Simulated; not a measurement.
# F6CrHg, HSE06: a self-consistent calculation at fixed positions

Program: an electronic-structure code (development build), plane waves with its own PAW datasets. The cell is strained, with displaced atoms. It was generated, and needn't be a real material.

## Input

Lengths are in Å, energies in eV and positions fractional. Keys for the starting density, mixing and convergence are left out.

```yaml
crystal:
  lattice:
    - [5.134814, 0.048184, -0.020523]
    - [-2.525679, 4.49835, 0.062279]
    - [-0.04685, -2.959263, 4.900484]
  atoms:
    - { symbol: F, position: [0.25024, 0.847065, 0.796434] }
    - { symbol: F, position: [0.965601, 0.142291, 0.822266] }
    - { symbol: F, position: [0.563826, 0.541494, 0.819872] }
    - { symbol: F, position: [0.723222, 0.184322, 0.25677] }
    - { symbol: F, position: [0.115364, 0.891084, 0.262109] }
    - { symbol: F, position: [0.373775, 0.489403, 0.188917] }
    - { symbol: Cr, position: [0.935824, 0.977156, 0.991395] }
    - { symbol: Hg, position: [0.511082, 0.021138, 0.516923] }
kpoints:
  mp_grid: { grid: [3, 3, 2], shift: [0, 0, 0] }
magnetization:
  spin_polarized: false
scf:
  occupations: { method: methfessel_paxton, width: 0.175 }
hamiltonian:
  pseudopotentials: { kind: paw }
  xc: hse06
basis:
  ecutwfc: 420
```

## Result

The hybrid ran on the mesh above. Its free energy and density were then corrected to a 4×5×4 mesh, by adding the change that a PBE run showed between the two meshes.

- Free energy: -22036.8222 eV per cell, -2754.6028 eV per atom (its zero depends on the PAW datasets)
- Valence electrons: 76
- k-points at the start of the run: 10
- Spin: not polarised

Electrons near each atom are the smooth valence density's integral over a sphere (radii in Å: F 0.96, Cr 1.40, Hg 1.40). The spheres may overlap, only waves up to 11 Å⁻¹ are summed, and the values aren't ionic charges.

| Atom | Electrons |
|---|---|
| F 1 | 6.66 |
| F 2 | 6.89 |
| F 3 | 6.69 |
| F 4 | 6.70 |
| F 5 | 6.71 |
| F 6 | 6.69 |
| Cr 7 | 14.82 |
| Hg 8 | 18.43 |

Long-wave Fourier components of the smooth valence density, as its integral over the cell times exp(-iG·r), in electrons:

| h k l | d, Å | Re | Im |
|---|---|---|---|
| 0 0 1 | 4.934 | 4.19 | 1.05 |
| 1 0 0 | 4.311 | -6.13 | 0.20 |
| 0 1 -1 | 4.296 | -2.96 | 1.27 |
| 1 -1 0 | 4.265 | -1.60 | 2.29 |
| 0 1 0 | 3.898 | 27.1 | -0.64 |
| 1 0 -1 | 3.838 | 22.0 | 1.63 |
| 1 -1 1 | 3.770 | 26.9 | 9.03 |
| 1 -1 -1 | 2.866 | 25.3 | 3.10 |
| 1 0 1 | 2.864 | 18.5 | 0.71 |
| 0 1 -2 | 2.832 | 17.7 | -3.86 |
| 1 1 -1 | 2.621 | 9.13 | 1.87 |
| 1 -2 1 | 2.578 | -2.72 | 2.39 |
| 2 -1 0 | 2.567 | 8.04 | 2.18 |
| 0 1 1 | 2.503 | -7.91 | 3.97 |

This state isn't known to be the ground state.
